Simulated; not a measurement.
# GeLiAl, revPBE: a self-consistent calculation at fixed positions

Program: an electronic-structure code (development build), plane waves with its own PAW datasets. The cell is strained, with displaced atoms. It was generated, and needn't be a real material.

## Input

Lengths are in Å, energies in eV and positions fractional. Keys for the starting density, mixing and convergence are left out.

```yaml
crystal:
  lattice:
    - [-0.02429, 2.961582, 3.012475]
    - [3.053869, -0.048194, 3.03638]
    - [3.008829, 2.940447, -0.003155]
  atoms:
    - { symbol: Ge, position: [0.490176, 0.444548, 0.531066] }
    - { symbol: Li, position: [0.749709, 0.789541, 0.722514] }
    - { symbol: Al, position: [0.230694, 0.257398, 0.212188] }
kpoints:
  mp_grid: { grid: [5, 5, 5], shift: [0.0, 0.0, 0.0] }
magnetization:
  spin_polarized: false
scf:
  occupations: { method: fermi_dirac, width: 0.1251 }
  lower_state_search: "off"
hamiltonian:
  pseudopotentials: { kind: paw }
  xc: revpbe
basis:
  ecutwfc: 420
```

## Result

- Free energy: -5044.3558 eV per cell, -1681.4519 eV per atom (its zero depends on the PAW datasets)
- Energy extrapolated to zero smearing: -5044.3485 eV per cell
- Valence electrons: 20
- k-points at the start of the run: 63
- Spin: not polarised

Electrons near each atom are the smooth valence density's integral over a sphere (radii in Å: Ge 1.40, Li 1.40, Al 1.40). The spheres may overlap, only waves up to 11 Å⁻¹ are summed, and the values aren't ionic charges.

| Atom | Electrons |
|---|---|
| Ge 1 | 13.20 |
| Li 2 | 2.90 |
| Al 3 | 2.05 |

Long-wave Fourier components of the smooth valence density, as the integral over the cell of the density times exp(-iG·r), in electrons:

| h k l | d, Å | Re | Im |
|---|---|---|---|
| 0 1 0 | 3.526 | -9.49 | -2.53 |
| 1 0 0 | 3.489 | -10.5 | 0.53 |
| 0 0 1 | 3.457 | -10.5 | 3.24 |
| 1 1 1 | 3.451 | -10.7 | -3.48 |
| 0 1 1 | 3.043 | 7.35 | 1.56 |
| 1 1 0 | 3.026 | 6.68 | 4.36 |
| 1 0 1 | 2.974 | 7.35 | -1.78 |
| 1 2 1 | 2.153 | 7.91 | 3.60 |
| 1 -1 0 | 2.152 | 8.78 | -1.80 |
| 1 0 -1 | 2.139 | 8.76 | 1.68 |
| 0 1 -1 | 2.131 | 7.80 | 3.32 |
| 2 1 1 | 2.112 | 8.73 | 1.92 |
| 1 1 2 | 2.103 | 8.94 | 0.24 |
| 0 2 1 | 1.847 | -6.31 | -4.73 |

This state isn't known to be the ground state.
